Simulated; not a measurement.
# LaO3V, r2SCAN with spin-orbit coupling: a self-consistent calculation at fixed positions

Program: an electronic-structure code (development build), plane waves with its own PAW datasets. The cell is a known structure type with other elements put in, at an estimated volume. It was generated, and needn't be a real material.

## Input

Lengths are in Å, energies in eV and positions fractional. Keys for the starting density, mixing and convergence are left out.

```yaml
crystal:
  lattice:
    - [3.965385, 0.0, 0.0]
    - [0.0, 3.965385, 0.0]
    - [0.0, 0.0, 3.965385]
  atoms:
    - { symbol: La, position: [0.0, 0.0, 0.0] }
    - { symbol: O, position: [0.5, 0.5, 0.0] }
    - { symbol: O, position: [0.0, 0.5, 0.5] }
    - { symbol: O, position: [0.5, 0.0, 0.5] }
    - { symbol: V, position: [0.5, 0.5, 0.5], spin: 2, spin_axis: [1.0, 0.0, 0.0] }
kpoints:
  mp_grid: { grid: [5, 5, 5], shift: [0.0, 0.0, 0.0] }
magnetization:
  noncollinear: true
  spin_orbit: true
scf:
  occupations: { method: fermi_dirac }
hamiltonian:
  pseudopotentials: { kind: paw_fr }
  xc: r2scan
basis:
  ecutwfc: 500
```

## Result

- Free energy: -10880.7775 eV per cell, -2176.1555 eV per atom (its zero depends on the PAW datasets)
- Energy extrapolated to zero smearing: -10880.7273 eV per cell
- Valence electrons: 42
- k-points at the start of the run: 18
- Spin: spinor wavefunctions
- Total spin moment of the cell: about (2.0, 0.0, 0.0) μB

Electrons near each atom are the smooth valence density's integral over a sphere (radii in Å: La 1.40, O 0.95, V 1.40). The spheres may overlap, only waves up to 11 Å⁻¹ are summed, and the values aren't ionic charges. The spin moments are the program's own, under a smooth weight round each atom that overlaps its neighbours', so an atom can show some of a neighbour's spin and they needn't add up to the total.

| Atom | Electrons | Spin moment (x, y, z), μB |
|---|---|---|
| La 1 | 8.03 | 0.05, 0.00, 0.00 |
| O 2 | 5.75 | 0.18, 0.00, 0.00 |
| O 3 | 5.75 | 0.18, 0.00, 0.00 |
| O 4 | 5.75 | 0.18, 0.00, 0.00 |
| V 5 | 13.07 | 1.60, 0.00, 0.00 |

Long-wave Fourier components of the smooth valence density, as the integral over the cell of the density times exp(-iG·r), in electrons:

| h k l | d, Å | Re | Im |
|---|---|---|---|
| 0 0 1 | 3.965 | -9.13 | 0.00 |
| 0 1 0 | 3.965 | -9.13 | 0.00 |
| 1 0 0 | 3.965 | -9.13 | 0.00 |
| 0 1 1 | 2.804 | 7.05 | 0.00 |
| 0 1 -1 | 2.804 | 7.05 | 0.00 |
| 1 0 1 | 2.804 | 7.05 | 0.00 |
| 1 0 -1 | 2.804 | 7.05 | 0.00 |
| 1 1 0 | 2.804 | 7.05 | 0.00 |
| 1 -1 0 | 2.804 | 7.05 | 0.00 |
| 1 1 1 | 2.289 | 6.45 | 0.00 |
| 1 1 -1 | 2.289 | 6.45 | 0.00 |
| 1 -1 1 | 2.289 | 6.45 | 0.00 |
| 1 -1 -1 | 2.289 | 6.45 | 0.00 |
| 0 0 2 | 1.983 | 16.0 | 0.00 |

This state isn't known to be the ground state.
